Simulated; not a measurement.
# Pr4Ge8Pt4, r2SCAN: a self-consistent calculation at fixed positions

Program: an electronic-structure code (development build), plane waves with its own PAW datasets. The cell is a known structure type with other elements put in, then strained and with its atoms displaced. It was generated, and needn't be a real material.

## Input

Lengths are in Å, energies in eV and positions fractional. Keys for the starting density, mixing and convergence are left out.

```yaml
crystal:
  lattice:
    - [-0.022211, 0.044793, 8.841305]
    - [4.400866, 0.007623, -0.010932]
    - [2.226082, 8.315819, -4.384054]
  atoms:
    - { symbol: Pr, position: [0.710334, 0.798486, 0.413677] }
    - { symbol: Pr, position: [0.287085, 0.20696, 0.583259] }
    - { symbol: Ge, position: [0.578996, 0.42131, 0.156313] }
    - { symbol: Ge, position: [0.428508, 0.586497, 0.846543] }
    - { symbol: Pr, position: [0.283183, 0.007288, 0.00269] }
    - { symbol: Pr, position: [0.718241, 0.996418, 0.004637] }
    - { symbol: Ge, position: [0.650599, 0.202531, 0.599984] }
    - { symbol: Ge, position: [0.050545, 0.78899, 0.408182] }
    - { symbol: Ge, position: [0.348337, 0.790991, 0.399988] }
    - { symbol: Ge, position: [0.941457, 0.208593, 0.596841] }
    - { symbol: Pt, position: [0.376513, 0.349822, 0.280101] }
    - { symbol: Pt, position: [0.100676, 0.639633, 0.724659] }
    - { symbol: Pt, position: [0.621363, 0.64641, 0.72132] }
    - { symbol: Pt, position: [0.898284, 0.358714, 0.28198] }
    - { symbol: Ge, position: [0.080799, 0.430822, 0.151377] }
    - { symbol: Ge, position: [0.917675, 0.570848, 0.845544] }
kpoints:
  mp_grid: { grid: [3, 4, 2], shift: [0.0, 0.5, 0.0] }
magnetization:
  spin_polarized: false
scf:
  occupations: { method: fermi_dirac }
  lower_state_search: standard
hamiltonian:
  pseudopotentials: { kind: paw }
  xc: r2scan
basis:
  ecutwfc: 500
```

## Result

- Free energy: -112374.2514 eV per cell, -7023.3907 eV per atom (its zero depends on the PAW datasets)
- Energy extrapolated to zero smearing: -112373.6123 eV per cell
- Valence electrons: 236
- k-points at the start of the run: 12
- Spin: not polarised

Electrons near each atom are the smooth valence density's integral over a sphere (radii in Å: Pr 1.40, Ge 1.40, Pt 1.40). The spheres may overlap, only waves up to 11 Å⁻¹ are summed, and the values aren't ionic charges.

| Atom | Electrons |
|---|---|
| Pr 1 | 10.50 |
| Pr 2 | 10.50 |
| Ge 3 | 13.22 |
| Ge 4 | 13.19 |
| Pr 5 | 10.35 |
| Pr 6 | 10.36 |
| Ge 7 | 13.12 |
| Ge 8 | 13.11 |
| Ge 9 | 13.10 |
| Ge 10 | 13.11 |
| Pt 11 | 17.26 |
| Pt 12 | 17.20 |
| Pt 13 | 17.25 |
| Pt 14 | 17.23 |
| Ge 15 | 13.16 |
| Ge 16 | 13.22 |

Long-wave Fourier components of the smooth valence density, as its integral over the cell times exp(-iG·r), in electrons:

| h k l | d, Å | Re | Im |
|---|---|---|---|
| 0 0 1 | 8.334 | -22.3 | -0.21 |
| 1 0 0 | 7.843 | 1.81 | 1.13 |
| 1 0 -1 | 7.778 | 1.64 | -0.69 |
| 1 0 1 | 4.726 | -17.9 | -0.03 |
| 1 0 -2 | 4.683 | -14.3 | -0.89 |
| 2 0 -1 | 4.420 | -21.9 | -2.76 |
| 0 1 1 | 4.259 | -41.4 | 0.23 |
| 0 1 0 | 4.251 | -41.8 | 0.21 |
| 0 0 2 | 4.167 | -28.0 | 0.45 |
| 1 -1 -1 | 3.948 | 6.02 | 0.11 |
| 1 1 0 | 3.932 | 2.37 | -0.19 |
| 2 0 0 | 3.922 | 15.6 | 0.26 |
| 2 0 -2 | 3.889 | 20.7 | -1.09 |
| 1 -1 0 | 3.570 | -12.5 | 0.40 |

This state isn't known to be the ground state.
